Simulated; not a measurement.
# F8Os4, r2SCAN: a self-consistent calculation at fixed positions

Program: an electronic-structure code (development build), plane waves with its own PAW datasets. The cell is a known structure type with other elements put in, at an estimated volume. It was generated, and needn't be a real material.

## Input

Lengths are in Å, energies in eV and positions fractional. Keys for the starting density, mixing and convergence are left out.

```yaml
crystal:
  lattice:
    - [4.821778, 0.0, 0.0]
    - [0.0, 4.821778, 0.0]
    - [0.0, 0.0, 4.821778]
  atoms:
    - { symbol: F, position: [0.38, 0.38, 0.38] }
    - { symbol: F, position: [0.12, 0.62, 0.88] }
    - { symbol: F, position: [0.88, 0.12, 0.62] }
    - { symbol: F, position: [0.62, 0.88, 0.12] }
    - { symbol: F, position: [0.62, 0.62, 0.62] }
    - { symbol: F, position: [0.88, 0.38, 0.12] }
    - { symbol: F, position: [0.12, 0.88, 0.38] }
    - { symbol: F, position: [0.38, 0.12, 0.88] }
    - { symbol: Os, position: [0.0, 0.0, 0.0] }
    - { symbol: Os, position: [0.5, 0.0, 0.5] }
    - { symbol: Os, position: [0.5, 0.5, 0.0] }
    - { symbol: Os, position: [0.0, 0.5, 0.5] }
kpoints:
  mp_grid: { grid: [4, 4, 4], shift: [0.5, 0.5, 0.5] }
magnetization:
  spin_polarized: false
scf:
  occupations: { method: cold, width: 0.1124 }
  lower_state_search: "off"
hamiltonian:
  pseudopotentials: { kind: paw }
  xc: r2scan
basis:
  ecutwfc: 500
```

## Result

- Free energy: -52047.2523 eV per cell, -4337.2710 eV per atom (its zero depends on the PAW datasets)
- Energy extrapolated to zero smearing: -52047.2523 eV per cell
- Valence electrons: 120
- k-points at the start of the run: 4
- Spin: not polarised

Electrons near each atom are the smooth valence density's integral over a sphere (radii in Å: F 0.96, Os 1.40). The spheres may overlap, only waves up to 11 Å⁻¹ are summed, and the values aren't ionic charges.

| Atom | Electrons |
|---|---|
| F 1 | 6.91 |
| F 2 | 6.91 |
| F 3 | 6.91 |
| F 4 | 6.91 |
| F 5 | 6.91 |
| F 6 | 6.91 |
| F 7 | 6.91 |
| F 8 | 6.91 |
| Os 9 | 15.42 |
| Os 10 | 15.42 |
| Os 11 | 15.42 |
| Os 12 | 15.42 |

Long-wave Fourier components of the smooth valence density, as its integral over the cell times exp(-iG·r), in electrons:

| h k l | d, Å | Re | Im |
|---|---|---|---|
| 1 1 1 | 2.784 | 17.8 | 0.00 |
| 1 1 -1 | 2.784 | 17.8 | 0.00 |
| 1 -1 1 | 2.784 | 17.8 | 0.00 |
| 1 -1 -1 | 2.784 | 17.8 | 0.00 |
| 0 0 2 | 2.411 | 30.8 | 0.00 |
| 0 2 0 | 2.411 | 30.8 | 0.00 |
| 2 0 0 | 2.411 | 30.8 | 0.00 |
| 0 2 1 | 2.156 | 23.1 | 0.00 |
| 0 2 -1 | 2.156 | -23.1 | 0.00 |
| 1 0 2 | 2.156 | 23.1 | 0.00 |
| 1 0 -2 | 2.156 | -23.1 | 0.00 |
| 2 1 0 | 2.156 | 23.1 | 0.00 |
| 2 -1 0 | 2.156 | -23.1 | 0.00 |
| 1 2 1 | 1.968 | -15.6 | 0.00 |

This state isn't known to be the ground state.
